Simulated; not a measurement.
# Pr3InN, PBE +U: a self-consistent calculation at fixed positions

Program: an electronic-structure code (development build), plane waves with its own PAW datasets. The cell is strained, with displaced atoms. It was generated, and needn't be a real material.

## Input

Lengths are in Å, energies in eV and positions fractional. Keys for the starting density, mixing and convergence are left out.

```yaml
crystal:
  lattice:
    - [4.837085, 0.014343, -0.016119]
    - [0.014343, 4.89177, -0.01649]
    - [-0.016119, -0.01649, 5.020426]
  atoms:
    - { symbol: Pr, position: [0.522384, 0.47728, 0.986888], spin: 2.0 }
    - { symbol: Pr, position: [0.990253, 0.493796, 0.507741], spin: 2.0 }
    - { symbol: Pr, position: [0.497764, 0.999954, 0.498331], spin: 2.0 }
    - { symbol: In, position: [0.03041, 0.979423, 0.99087] }
    - { symbol: "N", position: [0.489542, 0.507118, 0.494357] }
kpoints:
  mp_grid: { grid: [4, 4, 4], shift: [0.0, 0.0, 0.0] }
magnetization:
  spin_polarized: true
scf:
  occupations: { method: fermi_dirac }
hamiltonian:
  pseudopotentials: { kind: paw }
  xc: pbe
  hubbard:
    projectors: all-electron-ortho-atomic
    sites: [{ species: Pr, l: f, u_eff: 6.15 }]
basis:
  ecutwfc: 420
```

## Result

- Free energy: -26787.3562 eV per cell, -5357.4712 eV per atom (its zero depends on the PAW datasets)
- Energy extrapolated to zero smearing: -26787.3154 eV per cell
- Valence electrons: 57
- k-points at the start of the run: 36
- Spin: collinear
- Total spin moment of the cell: about 6.4 μB

Electrons near each atom are the smooth valence density's integral over a sphere (radii in Å: Pr 1.40, In 1.40, N 1.02). The spheres may overlap, only waves up to 11 Å⁻¹ are summed, and the values aren't ionic charges. The spin moments are the program's own, from other spheres that don't overlap.

| Atom | Electrons | Spin moment, μB |
|---|---|---|
| Pr 1 | 10.49 | 1.95 |
| Pr 2 | 10.54 | 1.94 |
| Pr 3 | 10.52 | 1.93 |
| In 4 | 11.55 | -0.04 |
| N 5 | 4.90 | -0.07 |

Long-wave Fourier components of the smooth valence density, as its integral over the cell times exp(-iG·r), in electrons:

| h k l | d, Å | Re | Im |
|---|---|---|---|
| 0 0 1 | 5.020 | -3.22 | 1.57 |
| 0 1 0 | 4.892 | -3.09 | -0.10 |
| 1 0 0 | 4.837 | -3.18 | -0.57 |
| 0 1 -1 | 3.515 | 5.69 | 0.57 |
| 1 0 -1 | 3.495 | 5.66 | -1.22 |
| 0 1 1 | 3.492 | 5.75 | -0.08 |
| 1 0 1 | 3.472 | 5.62 | -0.29 |
| 1 1 0 | 3.450 | 5.67 | -1.20 |
| 1 -1 0 | 3.429 | 4.93 | -4.31 |
| 1 1 -1 | 2.856 | 19.2 | -0.44 |
| 1 -1 1 | 2.832 | 18.8 | -3.36 |
| 1 -1 -1 | 2.832 | 18.3 | -4.32 |
| 1 1 1 | 2.831 | 19.1 | 0.61 |
| 0 0 2 | 2.510 | 21.6 | 1.29 |

This state isn't known to be the ground state. An open f shell has many self-consistent states, and a run often ends in a higher one.
